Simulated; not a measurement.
# Sr4Cl8, PBE: a self-consistent calculation at fixed positions

Program: an electronic-structure code (development build), plane waves with its own PAW datasets. The cell is strained, with displaced atoms. It was generated, and needn't be a real material.

## Input

Lengths are in Å, energies in eV and positions fractional. Keys for the starting density, mixing and convergence are left out.

```yaml
crystal:
  lattice:
    - [-3.433081, 7.065968, 3.422682]
    - [3.568538, -3.59859, 7.112032]
    - [3.699985, 3.679156, -0.02544]
  atoms:
    - { symbol: Sr, position: [0.010363, 0.000263, 0.026986] }
    - { symbol: Sr, position: [0.00741, 0.495146, 0.493833] }
    - { symbol: Sr, position: [0.511041, 0.751013, 0.760813] }
    - { symbol: Sr, position: [0.473466, 0.251546, 0.276594] }
    - { symbol: Cl, position: [0.11784, 0.179612, 0.431676] }
    - { symbol: Cl, position: [0.132655, 0.689407, 0.908426] }
    - { symbol: Cl, position: [0.630482, 0.942935, 0.176023] }
    - { symbol: Cl, position: [0.609522, 0.436262, 0.686455] }
    - { symbol: Cl, position: [0.393687, 0.575977, 0.3381] }
    - { symbol: Cl, position: [0.366603, 0.057504, 0.817936] }
    - { symbol: Cl, position: [0.875578, 0.297518, 0.053781] }
    - { symbol: Cl, position: [0.872671, 0.794118, 0.573184] }
kpoints:
  mp_grid: { grid: [3, 2, 4], shift: [0.5, 0.5, 0.5] }
magnetization:
  spin_polarized: false
scf:
  occupations: { method: fermi_dirac }
  lower_state_search: "off"
hamiltonian:
  pseudopotentials: { kind: paw }
  xc: pbe
basis:
  ecutwfc: 420
```

## Result

- Free energy: -22842.4548 eV per cell, -1903.5379 eV per atom (its zero depends on the PAW datasets)
- Energy extrapolated to zero smearing: -22842.4548 eV per cell
- Valence electrons: 96
- k-points at the start of the run: 12
- Spin: not polarised

Electrons near each atom are the smooth valence density's integral over a sphere (radii in Å: Sr 1.40, Cl 1.28). The spheres may overlap, only waves up to 11 Å⁻¹ are summed, and the values aren't ionic charges.

| Atom | Electrons |
|---|---|
| Sr 1 | 7.95 |
| Sr 2 | 7.91 |
| Sr 3 | 7.95 |
| Sr 4 | 7.93 |
| Cl 5 | 6.26 |
| Cl 6 | 6.24 |
| Cl 7 | 6.23 |
| Cl 8 | 6.23 |
| Cl 9 | 6.24 |
| Cl 10 | 6.25 |
| Cl 11 | 6.22 |
| Cl 12 | 6.24 |

Long-wave Fourier components of the smooth valence density, as its integral over the cell times exp(-iG·r), in electrons:

| h k l | d, Å | Re | Im |
|---|---|---|---|
| 0 1 0 | 8.582 | 0.62 | 0.40 |
| 1 0 0 | 8.045 | -0.51 | -1.65 |
| 1 -1 0 | 6.500 | 2.62 | 0.49 |
| 1 1 0 | 5.393 | -0.14 | -1.51 |
| 0 0 1 | 4.979 | -1.14 | 0.47 |
| 1 0 1 | 4.948 | 0.73 | -0.39 |
| 1 -1 1 | 4.409 | -0.07 | -0.94 |
| 0 1 1 | 4.405 | 0.90 | -1.59 |
| 0 2 0 | 4.291 | -1.35 | -1.88 |
| 0 1 -1 | 4.214 | 28.3 | 2.36 |
| 1 1 1 | 4.174 | 22.4 | -2.00 |
| 1 -2 0 | 4.116 | 22.6 | -0.06 |
| 2 0 0 | 4.023 | 24.9 | -0.22 |
| 2 -1 0 | 3.933 | -4.66 | 0.24 |

This state isn't known to be the ground state.
